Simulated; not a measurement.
# Ge2Zn2Na4, PBE: a self-consistent calculation at fixed positions

Program: an electronic-structure code (development build), plane waves with its own PAW datasets. The cell matches entry 2212047 of the Crystallography Open Database, at 0.979 times its volume per atom.

## Input

Lengths are in Å, energies in eV and positions fractional. Keys for the starting density, mixing and convergence are left out.

```yaml
crystal:
  lattice:
    - [4.563803, 3.68383, 0.0]
    - [4.563803, -3.68383, 0.0]
    - [0.0, 0.0, -5.46155]
  atoms:
    - { symbol: Ge, position: [0.76858, 0.23142, 0.75] }
    - { symbol: Ge, position: [0.23142, 0.76858, 0.25] }
    - { symbol: Zn, position: [0.5, 0.5, 0.0] }
    - { symbol: Zn, position: [0.5, 0.5, 0.5] }
    - { symbol: Na, position: [0.31534, 0.03424, 0.75] }
    - { symbol: Na, position: [0.68466, 0.96576, 0.25] }
    - { symbol: Na, position: [0.03424, 0.31534, 0.25] }
    - { symbol: Na, position: [0.96576, 0.68466, 0.75] }
kpoints:
  mp_grid: { grid: [3, 3, 4], shift: [0.0, 0.0, 0.0] }
magnetization:
  spin_polarized: false
scf:
  occupations: { method: tetrahedron }
  lower_state_search: "off"
hamiltonian:
  pseudopotentials: { kind: paw }
  xc: pbe
basis:
  ecutwfc: 420
```

## Result

- Free energy: -21174.8904 eV per cell, -2646.8613 eV per atom (its zero depends on the PAW datasets)
- Valence electrons: 88
- k-points at the start of the run: 12
- Spin: not polarised

Electrons near each atom are the smooth valence density's integral over a sphere (radii in Å: Ge 1.40, Zn 1.40, Na 1.40). The spheres may overlap, only waves up to 11 Å⁻¹ are summed, and the values aren't ionic charges.

| Atom | Electrons |
|---|---|
| Ge 1 | 12.93 |
| Ge 2 | 12.93 |
| Zn 3 | 11.28 |
| Zn 4 | 11.28 |
| Na 5 | 8.25 |
| Na 6 | 8.25 |
| Na 7 | 8.25 |
| Na 8 | 8.25 |

Long-wave Fourier components of the smooth valence density, as its integral over the cell times exp(-iG·r), in electrons:

| h k l | d, Å | Re | Im |
|---|---|---|---|
| 0 1 0 | 5.733 | -9.20 | 0.00 |
| 1 0 0 | 5.733 | -9.20 | 0.00 |
| 1 1 0 | 4.564 | 25.9 | 0.00 |
| 0 1 1 | 3.954 | 11.9 | 0.00 |
| 0 1 -1 | 3.954 | -11.9 | 0.00 |
| 1 0 1 | 3.954 | -11.9 | 0.00 |
| 1 0 -1 | 3.954 | 11.9 | 0.00 |
| 1 -1 0 | 3.684 | -8.15 | 0.00 |
| 1 -1 1 | 3.054 | 21.8 | 0.00 |
| 1 -1 -1 | 3.054 | -21.8 | 0.00 |
| 0 2 0 | 2.866 | 1.13 | 0.00 |
| 2 0 0 | 2.866 | 1.13 | 0.00 |
| 1 2 0 | 2.812 | -30.2 | 0.00 |
| 2 1 0 | 2.812 | -30.2 | 0.00 |

This state isn't known to be the ground state.
